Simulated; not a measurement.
# Te8Mo4, r2SCAN: a self-consistent calculation at fixed positions

Program: an electronic-structure code (development build), plane waves with its own PAW datasets. The cell matches entry 2310356 of the Crystallography Open Database, at 0.980 times its volume per atom.

## Input

Lengths are in Å, energies in eV and positions fractional. Keys for the starting density, mixing and convergence are left out.

```yaml
crystal:
  lattice:
    - [6.28816432, 0.0, 0.0]
    - [0.0, 3.44607299, 0.0]
    - [-0.94053256, 0.0, 13.7362317]
  atoms:
    - { symbol: Te, position: [0.5568, 0.75, 0.3516] }
    - { symbol: Te, position: [0.4432, 0.25, 0.6484] }
    - { symbol: Te, position: [0.5888, 0.25, 0.1045] }
    - { symbol: Te, position: [0.4112, 0.75, 0.8955] }
    - { symbol: Te, position: [0.097, 0.75, 0.1486] }
    - { symbol: Te, position: [0.903, 0.25, 0.8514] }
    - { symbol: Mo, position: [0.3181, 0.75, 0.5066] }
    - { symbol: Mo, position: [0.6819, 0.25, 0.4934] }
    - { symbol: Te, position: [0.0563, 0.25, 0.3955] }
    - { symbol: Te, position: [0.9437, 0.75, 0.6045] }
    - { symbol: Mo, position: [0.1833, 0.25, 0.0074] }
    - { symbol: Mo, position: [0.8167, 0.75, 0.9926] }
kpoints:
  mp_grid: { grid: [3, 5, 2], shift: [0.5, 0.5, 0.0] }
magnetization:
  spin_polarized: false
scf:
  occupations: { method: methfessel_paxton, width: 0.1103 }
  lower_state_search: "off"
hamiltonian:
  pseudopotentials: { kind: paw }
  xc: r2scan
basis:
  ecutwfc: 500
```

## Result

- Free energy: -75832.1695 eV per cell, -6319.3475 eV per atom (its zero depends on the PAW datasets)
- Energy extrapolated to zero smearing: -75832.1702 eV per cell
- Valence electrons: 184
- k-points at the start of the run: 12
- Spin: not polarised

Electrons near each atom are the smooth valence density's integral over a sphere (radii in Å: Te 1.40, Mo 1.40). The spheres may overlap, only waves up to 11 Å⁻¹ are summed, and the values aren't ionic charges.

| Atom | Electrons |
|---|---|
| Te 1 | 14.24 |
| Te 2 | 14.24 |
| Te 3 | 14.19 |
| Te 4 | 14.19 |
| Te 5 | 14.24 |
| Te 6 | 14.24 |
| Mo 7 | 12.76 |
| Mo 8 | 12.76 |
| Te 9 | 14.19 |
| Te 10 | 14.19 |
| Mo 11 | 12.76 |
| Mo 12 | 12.76 |

Long-wave Fourier components of the smooth valence density, as its integral over the cell times exp(-iG·r), in electrons:

| h k l | d, Å | Re | Im |
|---|---|---|---|
| 0 0 1 | 13.736 | -0.03 | 0.00 |
| 0 0 2 | 6.868 | 47.0 | 0.00 |
| 1 0 0 | 6.274 | -0.94 | 0.00 |
| 1 0 -1 | 5.860 | 11.2 | 0.00 |
| 1 0 1 | 5.565 | 7.23 | 0.00 |
| 1 0 -2 | 4.798 | 5.51 | 0.00 |
| 0 0 3 | 4.579 | -0.08 | 0.00 |
| 1 0 2 | 4.482 | -3.04 | 0.00 |
| 1 0 -3 | 3.825 | -7.81 | 0.00 |
| 1 0 3 | 3.584 | -4.05 | 0.00 |
| 0 0 4 | 3.434 | -36.6 | 0.00 |
| 0 1 1 | 3.342 | 6.32 | 0.00 |
| 0 1 -1 | 3.342 | -6.32 | 0.00 |
| 2 0 0 | 3.137 | 23.5 | 0.00 |

This state isn't known to be the ground state.
